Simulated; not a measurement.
# CeSi2Al2C, PBEsol: a self-consistent calculation at fixed positions

Program: an electronic-structure code (development build), plane waves with its own PAW datasets. The cell is a known structure type with other elements put in, then strained and with its atoms displaced. It was generated, and needn't be a real material.

## Input

Lengths are in Å, energies in eV and positions fractional. Keys for the starting density, mixing and convergence are left out.

```yaml
crystal:
  lattice:
    - [4.14167, -0.021236, 0.037781]
    - [-0.021236, 4.050342, 0.054251]
    - [0.049763, 0.071456, 5.592871]
  atoms:
    - { symbol: Ce, position: [0.971017, 0.034243, 0.998282] }
    - { symbol: Si, position: [0.4851, 0.49874, 0.229604] }
    - { symbol: Si, position: [0.52155, 0.491256, 0.783897] }
    - { symbol: Al, position: [0.088058, 0.564573, 0.50828] }
    - { symbol: Al, position: [0.465858, 0.001284, 0.481355] }
    - { symbol: C, position: [0.978832, 0.994082, 0.495442] }
kpoints:
  mp_grid: { grid: [4, 5, 3], shift: [0.0, 0.0, 0.0] }
magnetization:
  spin_polarized: false
scf:
  occupations: { method: tetrahedron }
  lower_state_search: "off"
hamiltonian:
  pseudopotentials: { kind: paw }
  xc: pbesol
basis:
  ecutwfc: 420
```

## Result

- Free energy: -9023.3081 eV per cell, -1503.8847 eV per atom (its zero depends on the PAW datasets)
- Valence electrons: 30
- k-points at the start of the run: 31
- Spin: not polarised

Electrons near each atom are the smooth valence density's integral over a sphere (radii in Å: Ce 1.40, Si 1.40, Al 1.40, C 1.06). The spheres may overlap, only waves up to 11 Å⁻¹ are summed, and the values aren't ionic charges.

| Atom | Electrons |
|---|---|
| Ce 1 | 9.35 |
| Si 2 | 3.62 |
| Si 3 | 3.50 |
| Al 4 | 3.02 |
| Al 5 | 2.75 |
| C 6 | 3.86 |

Long-wave Fourier components of the smooth valence density, as its integral over the cell times exp(-iG·r), in electrons:

| h k l | d, Å | Re | Im |
|---|---|---|---|
| 0 0 1 | 5.591 | 2.52 | -0.18 |
| 1 0 0 | 4.141 | 5.70 | 0.79 |
| 0 1 0 | 4.049 | 5.84 | -0.99 |
| 1 0 1 | 3.357 | 1.91 | 1.47 |
| 0 1 1 | 3.321 | 2.04 | -1.74 |
| 1 0 -1 | 3.299 | 2.50 | 1.12 |
| 0 1 -1 | 3.239 | 1.79 | -1.46 |
| 1 -1 0 | 2.911 | 7.38 | 1.80 |
| 1 1 0 | 2.880 | 7.85 | 0.65 |
| 0 0 2 | 2.795 | 5.14 | 0.46 |
| 1 1 1 | 2.593 | 1.93 | -0.68 |
| 1 -1 -1 | 2.588 | 1.48 | 1.14 |
| 1 -1 1 | 2.575 | 1.79 | 1.04 |
| 1 1 -1 | 2.528 | 1.45 | -0.60 |

This state isn't known to be the ground state.
